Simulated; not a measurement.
# CrCaF6, r2SCAN: a self-consistent calculation at fixed positions

Program: an electronic-structure code (development build), plane waves with its own PAW datasets. The cell is strained, with displaced atoms. It was generated, and needn't be a real material.

## Input

Lengths are in Å, energies in eV and positions fractional. Keys for the starting density, mixing and convergence are left out.

```yaml
crystal:
  lattice:
    - [2.72777, 4.714041, 0.012094]
    - [-2.672634, 4.682209, 0.000737]
    - [-0.008337, -3.125534, 4.750647]
  atoms:
    - { symbol: Cr, position: [0.001122, 0.989737, 7.0e-06] }
    - { symbol: Ca, position: [0.495741, 0.49956, 0.501702] }
    - { symbol: F, position: [0.216344, 0.630241, 0.770606] }
    - { symbol: F, position: [0.927719, 0.220673, 0.778463] }
    - { symbol: F, position: [0.637331, 0.910501, 0.773957] }
    - { symbol: F, position: [0.786384, 0.365484, 0.223144] }
    - { symbol: F, position: [0.068532, 0.778526, 0.225775] }
    - { symbol: F, position: [0.377508, 0.069156, 0.231288] }
kpoints:
  mp_grid: { grid: [4, 4, 4], shift: [0.0, 0.0, 0.5] }
magnetization:
  spin_polarized: true
scf:
  occupations: { method: fermi_dirac }
hamiltonian:
  pseudopotentials: { kind: paw }
  xc: r2scan
basis:
  ecutwfc: 500
```

## Result

- Free energy: -10071.4075 eV per cell, -1258.9259 eV per atom (its zero depends on the PAW datasets)
- Energy extrapolated to zero smearing: -10071.3969 eV per cell
- Valence electrons: 66
- k-points at the start of the run: 32
- Spin: collinear
- Total spin moment of the cell: about 2.0 μB

Electrons near each atom are the smooth valence density's integral over a sphere (radii in Å: Cr 1.40, Ca 1.40, F 0.96). The spheres may overlap, only waves up to 11 Å⁻¹ are summed, and the values aren't ionic charges. The spin moments are the program's own, from other spheres that don't overlap.

| Atom | Electrons | Spin moment, μB |
|---|---|---|
| Cr 1 | 13.96 | 1.73 |
| Ca 2 | 8.40 | 0.00 |
| F 3 | 6.71 | -0.01 |
| F 4 | 6.70 | -0.01 |
| F 5 | 6.71 | 0.01 |
| F 6 | 6.70 | -0.01 |
| F 7 | 6.71 | -0.01 |
| F 8 | 6.70 | 0.00 |

Long-wave Fourier components of the smooth valence density, as its integral over the cell times exp(-iG·r), in electrons:

| h k l | d, Å | Re | Im |
|---|---|---|---|
| 0 0 1 | 4.755 | 9.61 | 0.06 |
| 1 0 0 | 4.476 | 9.33 | 0.26 |
| 1 1 -1 | 4.458 | 8.50 | -0.02 |
| 0 1 0 | 4.425 | 8.65 | 1.26 |
| 1 1 0 | 3.928 | 19.5 | 0.71 |
| 1 0 -1 | 3.919 | 20.3 | 0.43 |
| 0 1 -1 | 3.904 | 20.4 | 1.12 |
| 1 0 1 | 2.849 | 13.2 | 0.71 |
| 1 1 -2 | 2.837 | 12.7 | 1.07 |
| 0 1 1 | 2.829 | 12.1 | -0.07 |
| 2 1 -1 | 2.723 | -1.04 | 0.81 |
| 1 -1 0 | 2.700 | -0.65 | -0.02 |
| 1 2 -1 | 2.696 | -1.01 | 0.68 |
| 1 1 1 | 2.441 | 0.64 | 0.20 |

This state isn't known to be the ground state.
